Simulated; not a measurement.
# As2Se2K2, PBE: a self-consistent calculation at fixed positions

Program: an electronic-structure code (development build), plane waves with its own PAW datasets. The cell is a known structure type with other elements put in, then strained and with its atoms displaced. It was generated, and needn't be a real material.

## Input

Lengths are in Å, energies in eV and positions fractional. Keys for the starting density, mixing and convergence are left out.

```yaml
crystal:
  lattice:
    - [4.219497, -0.02853, -0.048742]
    - [-0.02853, 4.220611, 0.070239]
    - [-0.102491, 0.147695, 9.164403]
  atoms:
    - { symbol: As, position: [0.010556, 0.985234, 0.993748] }
    - { symbol: As, position: [0.495575, 0.506111, 0.001313] }
    - { symbol: Se, position: [0.49713, 0.999084, 0.629319] }
    - { symbol: Se, position: [0.990797, 0.487592, 0.364791] }
    - { symbol: K, position: [0.511483, 0.992605, 0.273608] }
    - { symbol: K, position: [0.992809, 0.494666, 0.726576] }
kpoints:
  mp_grid: { grid: [4, 4, 2], shift: [0.5, 0.5, 0.0] }
magnetization:
  spin_polarized: false
scf:
  occupations: { method: fermi_dirac }
  lower_state_search: "off"
hamiltonian:
  pseudopotentials: { kind: paw }
  xc: pbe
total_charge: 1
basis:
  ecutwfc: 420
```

## Result

- Free energy: -23731.0438 eV per cell, -3955.1740 eV per atom (its zero depends on the PAW datasets)
- Energy extrapolated to zero smearing: -23730.9132 eV per cell
- Valence electrons: 79
- k-points at the start of the run: 16
- Spin: not polarised

Electrons near each atom are the smooth valence density's integral over a sphere (radii in Å: As 1.40, Se 1.40, K 1.40). The spheres may overlap, only waves up to 11 Å⁻¹ are summed, and the values aren't ionic charges.

| Atom | Electrons |
|---|---|
| As 1 | 13.52 |
| As 2 | 13.52 |
| Se 3 | 14.60 |
| Se 4 | 14.60 |
| K 5 | 7.91 |
| K 6 | 7.91 |

Long-wave Fourier components of the smooth valence density, as its integral over the cell times exp(-iG·r), in electrons:

| h k l | d, Å | Re | Im |
|---|---|---|---|
| 0 0 1 | 9.159 | 5.33 | 0.06 |
| 0 0 2 | 4.580 | 9.16 | 0.69 |
| 0 1 0 | 4.219 | -0.01 | 0.72 |
| 1 0 0 | 4.218 | -0.03 | 0.14 |
| 0 1 1 | 3.880 | -0.76 | 8.88 |
| 1 0 -1 | 3.865 | -0.56 | 4.22 |
| 1 0 1 | 3.799 | 1.21 | -7.22 |
| 0 1 -1 | 3.785 | -0.09 | -4.72 |
| 0 1 2 | 3.154 | 1.49 | -16.7 |
| 1 0 -2 | 3.138 | -0.04 | -21.6 |
| 1 0 2 | 3.069 | -1.68 | 18.1 |
| 0 1 -2 | 3.054 | 0.02 | 19.1 |
| 0 0 3 | 3.053 | 41.9 | 1.90 |
| 1 -1 0 | 3.002 | -12.0 | -0.29 |

This state isn't known to be the ground state.
